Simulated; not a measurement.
# Cu, a composed functional: a self-consistent calculation at fixed positions

Program: an electronic-structure code (development build), plane waves with its own PAW datasets. The system is an isolated atom, molecule or cluster in a periodic box.

## Input

Lengths are in Å, energies in eV and positions fractional. Keys for the starting density, mixing and convergence are left out.

```yaml
crystal:
  lattice:
    - [10.575682, 0.0, 0.0]
    - [0.0, 9.420612, 0.0]
    - [0.0, 0.0, 11.387632]
  atoms:
    - { symbol: Cu, position: [0.005612, 0.039766, 0.639556] }
kpoints:
  mp_grid: { grid: [1, 1, 1], shift: [0.0, 0.0, 0.0] }
magnetization:
  spin_polarized: false
scf:
  occupations: { method: fermi_dirac }
  lower_state_search: "off"
hamiltonian:
  pseudopotentials: { kind: paw }
  xc: { exchange: { slater: 0.86, pbe: 0.14 }, correlation: lda }
basis:
  ecutwfc: 420
```

## Result

- Free energy: -6565.5863 eV per cell, -6565.5863 eV per atom (its zero depends on the PAW datasets)
- Energy extrapolated to zero smearing: -6565.5052 eV per cell
- Valence electrons: 19
- k-points at the start of the run: 1
- Spin: not polarised

Electrons near each atom are the smooth valence density's integral over a sphere (radii in Å: Cu 1.40). The spheres may overlap, only waves up to 11 Å⁻¹ are summed, and the values aren't ionic charges.

| Atom | Electrons |
|---|---|
| Cu 1 | 17.91 |

Long-wave Fourier components of the smooth valence density, as its integral over the cell times exp(-iG·r), in electrons:

| h k l | d, Å | Re | Im |
|---|---|---|---|
| 0 0 1 | 11.388 | -11.9 | 14.3 |
| 1 0 0 | 10.576 | 18.5 | -0.65 |
| 0 1 0 | 9.421 | 17.8 | -4.55 |
| 1 0 1 | 7.749 | -11.1 | 14.3 |
| 1 0 -1 | 7.749 | -12.1 | -13.5 |
| 0 1 1 | 7.259 | -7.73 | 16.2 |
| 0 1 -1 | 7.259 | -14.6 | -10.6 |
| 1 1 0 | 7.034 | 17.2 | -5.04 |
| 1 -1 0 | 7.034 | 17.5 | 3.82 |
| 1 1 1 | 5.985 | -6.99 | 16.1 |
| 1 1 -1 | 5.985 | -14.6 | -9.80 |
| 1 -1 1 | 5.985 | -13.8 | 10.8 |
| 1 -1 -1 | 5.985 | -8.10 | -15.6 |
| 0 0 2 | 5.694 | -3.17 | -17.2 |

This state isn't known to be the ground state.
